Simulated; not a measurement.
# Sb4Sn2Zn2, HSE06: a self-consistent calculation at fixed positions

Program: an electronic-structure code (development build), plane waves with its own PAW datasets. The cell is a known structure type with other elements put in, then strained and with its atoms displaced. It was generated, and needn't be a real material.

## Input

Lengths are in Å, energies in eV and positions fractional. Keys for the starting density, mixing and convergence are left out.

```yaml
crystal:
  lattice:
    - [-0.031873, 6.315339, 0.147169]
    - [6.254482, -0.031873, 0.028657]
    - [3.083127, 2.99703, -5.973436]
  atoms:
    - { symbol: Sb, position: [0.372192, 0.390874, 0.755753] }
    - { symbol: Sb, position: [0.615148, 0.121121, 0.254396] }
    - { symbol: Sb, position: [0.871083, 0.861136, 0.755232] }
    - { symbol: Sb, position: [0.135051, 0.629951, 0.25198] }
    - { symbol: Sn, position: [0.496974, 0.497166, 0.003442] }
    - { symbol: Sn, position: [0.257704, 0.754634, 0.494656] }
    - { symbol: Zn, position: [0.000223, 0.993715, 0.003403] }
    - { symbol: Zn, position: [0.752239, 0.259533, 0.493758] }
kpoints:
  mp_grid: { grid: [2, 2, 2], shift: [0, 0, 0] }
magnetization:
  spin_polarized: false
scf:
  occupations: { method: fermi_dirac }
hamiltonian:
  pseudopotentials: { kind: paw }
  xc: hse06
basis:
  ecutwfc: 420
```

## Result

The hybrid ran on the mesh above. Its free energy and density were then corrected to a 3×3×3 mesh, by adding the change that a PBE run showed between the two meshes.

- Free energy: -44649.2088 eV per cell, -5581.1511 eV per atom (its zero depends on the PAW datasets)
- Valence electrons: 112
- k-points at the start of the run: 8
- Spin: not polarised

Electrons near each atom are the smooth valence density's integral over a sphere (radii in Å: Sb 1.40, Sn 1.40, Zn 1.40). The spheres may overlap, only waves up to 11 Å⁻¹ are summed, and the values aren't ionic charges.

| Atom | Electrons |
|---|---|
| Sb 1 | 13.31 |
| Sb 2 | 13.29 |
| Sb 3 | 13.24 |
| Sb 4 | 13.31 |
| Sn 5 | 12.50 |
| Sn 6 | 12.51 |
| Zn 7 | 11.15 |
| Zn 8 | 11.12 |

Long-wave Fourier components of the smooth valence density, as its integral over the cell times exp(-iG·r), in electrons:

| h k l | d, Å | Re | Im |
|---|---|---|---|
| 0 0 1 | 6.056 | 0.38 | -1.28 |
| 1 0 0 | 5.707 | -2.57 | -2.26 |
| 0 1 0 | 5.579 | -2.39 | 3.32 |
| 0 1 1 | 5.535 | -2.06 | -2.67 |
| 1 0 1 | 5.491 | -1.52 | 1.61 |
| 1 -1 0 | 4.465 | -0.08 | -0.09 |
| 1 1 1 | 4.419 | 0.03 | 1.03 |
| 1 -1 -1 | 3.640 | 39.1 | -41.4 |
| 1 1 0 | 3.639 | 37.1 | 40.3 |
| 1 -1 1 | 3.549 | 37.3 | 40.5 |
| 1 1 2 | 3.504 | 34.6 | -40.0 |
| 1 0 -1 | 3.476 | 1.30 | -1.14 |
| 0 1 -1 | 3.407 | 1.09 | 2.02 |
| 0 1 2 | 3.377 | 0.96 | -1.45 |

This state isn't known to be the ground state.
